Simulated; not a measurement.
# Ho4Sn2, PBE: a self-consistent calculation at fixed positions

Program: an electronic-structure code (development build), plane waves with its own PAW datasets. The cell is a known structure type with other elements put in, then strained and with its atoms displaced. It was generated, and needn't be a real material.

## Input

Lengths are in Å, energies in eV and positions fractional. Keys for the starting density, mixing and convergence are left out.

```yaml
crystal:
  lattice:
    - [2.622032, 4.585127, 0.001503]
    - [-2.607823, 4.576924, -0.02327]
    - [0.030785, -0.015617, 6.484068]
  atoms:
    - { symbol: Ho, position: [0.00551, 0.992039, 0.01529] }
    - { symbol: Ho, position: [0.008122, 0.935472, 0.469296] }
    - { symbol: Ho, position: [0.35777, 0.332413, 0.760516] }
    - { symbol: Ho, position: [0.68715, 0.682338, 0.217778] }
    - { symbol: Sn, position: [0.30634, 0.379615, 0.231987] }
    - { symbol: Sn, position: [0.680923, 0.678303, 0.704848] }
kpoints:
  mp_grid: { grid: [4, 4, 3], shift: [0.0, 0.0, 0.5] }
magnetization:
  spin_polarized: false
scf:
  occupations: { method: fermi_dirac }
  lower_state_search: "off"
hamiltonian:
  pseudopotentials: { kind: paw }
  xc: pbe
basis:
  ecutwfc: 420
```

## Result

- Free energy: -57319.4223 eV per cell, -9553.2370 eV per atom (its zero depends on the PAW datasets)
- Energy extrapolated to zero smearing: -57318.1496 eV per cell
- Valence electrons: 112
- k-points at the start of the run: 26
- Spin: not polarised

Electrons near each atom are the smooth valence density's integral over a sphere (radii in Å: Ho 1.40, Sn 1.40). The spheres may overlap, only waves up to 11 Å⁻¹ are summed, and the values aren't ionic charges.

| Atom | Electrons |
|---|---|
| Ho 1 | 19.06 |
| Ho 2 | 19.08 |
| Ho 3 | 19.03 |
| Ho 4 | 19.11 |
| Sn 5 | 12.51 |
| Sn 6 | 12.42 |

Long-wave Fourier components of the smooth valence density, as its integral over the cell times exp(-iG·r), in electrons:

| h k l | d, Å | Re | Im |
|---|---|---|---|
| 0 0 1 | 6.484 | 3.22 | -5.49 |
| 1 1 0 | 4.581 | 3.83 | 11.2 |
| 1 0 0 | 4.548 | 8.35 | 0.67 |
| 0 1 0 | 4.536 | 4.41 | 10.6 |
| 1 1 -1 | 3.750 | 8.20 | -1.52 |
| 0 1 -1 | 3.735 | -13.4 | -3.84 |
| 1 0 1 | 3.734 | 7.42 | -10.1 |
| 1 1 1 | 3.733 | -8.28 | -4.97 |
| 1 0 -1 | 3.713 | -9.13 | 7.71 |
| 0 1 1 | 3.698 | 13.4 | -9.10 |
| 0 0 2 | 3.242 | -16.0 | -7.75 |
| 1 1 -2 | 2.652 | 50.0 | -8.58 |
| 0 1 -2 | 2.651 | 34.7 | -1.20 |
| 1 0 2 | 2.647 | 48.6 | 4.47 |

This state isn't known to be the ground state.
